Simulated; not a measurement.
# As2Hg2K2N, r2SCAN: a self-consistent calculation at fixed positions

Program: an electronic-structure code (development build), plane waves with its own PAW datasets. The cell is a crystal's, with a point defect. It was generated, and needn't be a real material.

## Input

Lengths are in Å, energies in eV and positions fractional. Keys for the starting density, mixing and convergence are left out.

```yaml
crystal:
  lattice:
    - [2.094813, 4.141196, -0.054538]
    - [-2.300976, 4.260224, -0.013793]
    - [-0.090207, -0.087343, 10.617129]
  atoms:
    - { symbol: As, position: [0.352574, 0.309663, 0.228851] }
    - { symbol: As, position: [0.736691, 0.593871, 0.73808] }
    - { symbol: Hg, position: [0.322059, 0.336163, 0.77349] }
    - { symbol: Hg, position: [0.68803, 0.622234, 0.260069] }
    - { symbol: K, position: [0.050285, 0.911265, 0.995033] }
    - { symbol: K, position: [0.953887, 0.977824, 0.481364] }
    - { symbol: "N", position: [0.963693, 0.82934, 0.26638] }
kpoints:
  mp_grid: { grid: [5, 5, 2], shift: [0.5, 0.0, 0.0] }
magnetization:
  spin_polarized: false
scf:
  occupations: { method: fermi_dirac }
  lower_state_search: "off"
hamiltonian:
  pseudopotentials: { kind: paw }
  xc: r2scan
basis:
  ecutwfc: 500
```

## Result

- Free energy: -40852.4035 eV per cell, -5836.0576 eV per atom (its zero depends on the PAW datasets)
- Energy extrapolated to zero smearing: -40852.3675 eV per cell
- Valence electrons: 93
- k-points at the start of the run: 26
- Spin: not polarised

Electrons near each atom are the smooth valence density's integral over a sphere (radii in Å: As 1.40, Hg 1.40, K 1.40, N 1.02). The spheres may overlap, only waves up to 11 Å⁻¹ are summed, and the values aren't ionic charges.

| Atom | Electrons |
|---|---|
| As 1 | 14.03 |
| As 2 | 14.13 |
| Hg 3 | 18.72 |
| Hg 4 | 18.81 |
| K 5 | 7.82 |
| K 6 | 7.89 |
| N 7 | 4.70 |

Long-wave Fourier components of the smooth valence density, as its integral over the cell times exp(-iG·r), in electrons:

| h k l | d, Å | Re | Im |
|---|---|---|---|
| 0 0 1 | 10.615 | 1.99 | -5.61 |
| 0 0 2 | 5.307 | -48.9 | 4.76 |
| 1 1 0 | 4.196 | -13.1 | 6.48 |
| 0 1 0 | 3.976 | -19.3 | 0.87 |
| 1 1 -1 | 3.925 | 1.05 | 7.19 |
| 1 1 1 | 3.880 | -2.96 | -0.47 |
| 1 0 0 | 3.810 | -4.41 | 3.49 |
| 0 1 1 | 3.734 | 7.62 | -7.22 |
| 0 1 -1 | 3.713 | -10.2 | 2.37 |
| 1 0 -1 | 3.614 | -8.70 | -9.08 |
| 1 0 1 | 3.560 | 4.93 | -7.58 |
| 0 0 3 | 3.538 | -3.72 | 2.62 |
| 1 1 -2 | 3.319 | 33.7 | 1.06 |
| 1 1 2 | 3.264 | 29.2 | 3.38 |

This state isn't known to be the ground state.
